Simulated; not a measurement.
# Ag2Cd4Ga2Se8, r2SCAN: a self-consistent calculation at fixed positions

Program: an electronic-structure code (development build), plane waves with its own PAW datasets. The cell is a known structure type with other elements put in, at an estimated volume, with no exact symmetry. It was generated, and needn't be a real material.

## Input

Lengths are in Å, energies in eV and positions fractional. Keys for the starting density, mixing and convergence are left out.

```yaml
crystal:
  lattice:
    - [8.36596125, -0.0283812, -0.00130533]
    - [-0.02419624, 7.17269941, -0.04365229]
    - [-0.00105867, -0.04152581, 6.85487283]
  atoms:
    - { symbol: Ag, position: [0.992943, 0.350871, 0.522085] }
    - { symbol: Ag, position: [0.47209, 0.667859, 0.019002] }
    - { symbol: Cd, position: [0.243437, 0.849771, 0.526047] }
    - { symbol: Cd, position: [0.213362, 0.198722, 0.977932] }
    - { symbol: Cd, position: [0.754668, 0.774078, 0.505975] }
    - { symbol: Cd, position: [0.759355, 0.160555, 0.013274] }
    - { symbol: Ga, position: [0.50837, 0.312009, 0.51289] }
    - { symbol: Ga, position: [0.99592, 0.677653, 0.047567] }
    - { symbol: Se, position: [0.261173, 0.154777, 0.390863] }
    - { symbol: Se, position: [0.253697, 0.813792, 0.914709] }
    - { symbol: Se, position: [0.741736, 0.161031, 0.393389] }
    - { symbol: Se, position: [0.781515, 0.830234, 0.904352] }
    - { symbol: Se, position: [0.995875, 0.675795, 0.400882] }
    - { symbol: Se, position: [0.51213, 0.338698, 0.857435] }
    - { symbol: Se, position: [0.489419, 0.633129, 0.348551] }
    - { symbol: Se, position: [0.979306, 0.399354, 0.849461] }
kpoints:
  mp_grid: { grid: [2, 3, 3], shift: [0.0, 0.5, 0.5] }
magnetization:
  spin_polarized: false
scf:
  occupations: { method: fermi_dirac, width: 0.0114 }
  lower_state_search: "off"
hamiltonian:
  pseudopotentials: { kind: paw }
  xc: r2scan
basis:
  ecutwfc: 500
```

## Result

- Free energy: -99693.0781 eV per cell, -6230.8174 eV per atom (its zero depends on the PAW datasets)
- Energy extrapolated to zero smearing: -99693.0781 eV per cell
- Valence electrons: 272
- k-points at the start of the run: 10
- Spin: not polarised

Electrons near each atom are the smooth valence density's integral over a sphere (radii in Å: Ag 1.40, Cd 1.40, Ga 1.40, Se 1.40). The spheres may overlap, only waves up to 11 Å⁻¹ are summed, and the values aren't ionic charges.

| Atom | Electrons |
|---|---|
| Ag 1 | 18.27 |
| Ag 2 | 18.42 |
| Cd 3 | 18.81 |
| Cd 4 | 18.58 |
| Cd 5 | 18.85 |
| Cd 6 | 18.78 |
| Ga 7 | 12.07 |
| Ga 8 | 12.13 |
| Se 9 | 15.15 |
| Se 10 | 15.29 |
| Se 11 | 15.13 |
| Se 12 | 15.17 |
| Se 13 | 15.41 |
| Se 14 | 15.13 |
| Se 15 | 15.22 |
| Se 16 | 15.31 |

Long-wave Fourier components of the smooth valence density, as the integral over the cell of the density times exp(-iG·r), in electrons:

| h k l | d, Å | Re | Im |
|---|---|---|---|
| 1 0 0 | 8.366 | 7.62 | 1.32 |
| 0 1 0 | 7.172 | -6.85 | 5.57 |
| 0 0 1 | 6.854 | -1.25 | 2.70 |
| 1 -1 0 | 5.463 | -3.07 | -2.74 |
| 1 1 0 | 5.427 | 1.90 | -5.03 |
| 1 0 -1 | 5.303 | -9.25 | -9.13 |
| 1 0 1 | 5.301 | -5.41 | 4.25 |
| 0 1 -1 | 4.986 | -8.04 | 0.95 |
| 0 1 1 | 4.926 | 9.62 | -7.25 |
| 1 -1 1 | 4.291 | 9.05 | 14.5 |
| 1 1 -1 | 4.274 | 11.0 | 11.1 |
| 1 -1 -1 | 4.254 | -1.01 | 24.3 |
| 1 1 1 | 4.235 | 15.5 | -2.25 |
| 2 0 0 | 4.183 | -11.4 | 10.3 |

This state isn't known to be the ground state.
